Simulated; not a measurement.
# Ni4I8, PBE: a self-consistent calculation at fixed positions

Program: an electronic-structure code (development build), plane waves with its own PAW datasets. The cell is a crystal's, with a point defect. It was generated, and needn't be a real material.

## Input

Lengths are in Å, energies in eV and positions fractional. Keys for the starting density, mixing and convergence are left out.

```yaml
crystal:
  lattice:
    - [7.748803, -0.000543, 0.000653]
    - [-3.874872, 6.732525, -0.00384]
    - [1.937671, 1.118499, 6.526843]
  atoms:
    - { symbol: Ni, position: [0.021298, 0.000572, 0.985291], spin: 2.0 }
    - { symbol: Ni, position: [0.988842, 0.482495, 0.002836], spin: 2.0 }
    - { symbol: Ni, position: [0.50483, 0.990394, 0.999225], spin: 2.0 }
    - { symbol: I, position: [0.492534, 0.488272, 0.014499], spin: 0.0 }
    - { symbol: I, position: [0.25471, 0.362525, 0.75066], spin: 0.0 }
    - { symbol: I, position: [0.231885, 0.85681, 0.753479], spin: 0.0 }
    - { symbol: I, position: [0.753239, 0.369398, 0.752661], spin: 0.0 }
    - { symbol: I, position: [0.737414, 0.880079, 0.749028], spin: 0.0 }
    - { symbol: I, position: [0.261684, 0.132444, 0.255858], spin: 0.0 }
    - { symbol: I, position: [0.239489, 0.632671, 0.255275], spin: 0.0 }
    - { symbol: Ni, position: [0.761566, 0.137185, 0.243764], spin: 2.0 }
    - { symbol: I, position: [0.727742, 0.618425, 0.260002], spin: 0.0 }
kpoints:
  mp_grid: { grid: [3, 3, 3], shift: [0.0, 0.0, 0.0] }
magnetization:
  spin_polarized: true
scf:
  occupations: { method: fermi_dirac }
hamiltonian:
  pseudopotentials: { kind: paw }
  xc: pbe
total_charge: 2
basis:
  ecutwfc: 420
```

## Result

- Free energy: -83473.2833 eV per cell, -6956.1069 eV per atom (its zero depends on the PAW datasets)
- Energy extrapolated to zero smearing: -83473.1234 eV per cell
- Valence electrons: 206
- k-points at the start of the run: 14
- Spin: collinear

Electrons near each atom are the smooth valence density's integral over a sphere (radii in Å: Ni 1.38, I 1.40). The spheres may overlap, only waves up to 11 Å⁻¹ are summed, and the values aren't ionic charges. The spin moments are the program's own, from other spheres that don't overlap.

| Atom | Electrons | Spin moment, μB |
|---|---|---|
| Ni 1 | 17.15 | 1.07 |
| Ni 2 | 17.16 | 1.03 |
| Ni 3 | 17.20 | 1.01 |
| I 4 | 15.10 | -0.01 |
| I 5 | 15.01 | 0.10 |
| I 6 | 15.04 | 0.12 |
| I 7 | 15.00 | 0.09 |
| I 8 | 15.00 | 0.10 |
| I 9 | 15.01 | 0.07 |
| I 10 | 15.00 | 0.08 |
| Ni 11 | 16.85 | 1.01 |
| I 12 | 15.01 | 0.07 |

Long-wave Fourier components of the smooth valence density, as its integral over the cell times exp(-iG·r), in electrons:

| h k l | d, Å | Re | Im |
|---|---|---|---|
| 0 1 0 | 6.636 | 2.37 | -4.88 |
| 1 -1 0 | 6.619 | -4.67 | 0.90 |
| 0 0 1 | 6.527 | 64.2 | -1.65 |
| 1 0 0 | 6.353 | 1.32 | 0.51 |
| 1 0 1 | 5.537 | 4.53 | 3.07 |
| 0 1 1 | 5.103 | 0.87 | 0.17 |
| 1 -1 1 | 5.100 | -3.28 | 2.19 |
| 0 1 -1 | 4.305 | 6.80 | -5.46 |
| 1 -1 -1 | 4.297 | -5.74 | -1.71 |
| 1 0 -1 | 3.957 | 0.21 | -3.60 |
| 1 -2 0 | 3.884 | 0.15 | 3.90 |
| 1 1 0 | 3.723 | 2.06 | -2.10 |
| 1 1 1 | 3.721 | -2.72 | -5.63 |
| 2 -1 1 | 3.714 | 9.13 | -1.61 |

This state isn't known to be the ground state.
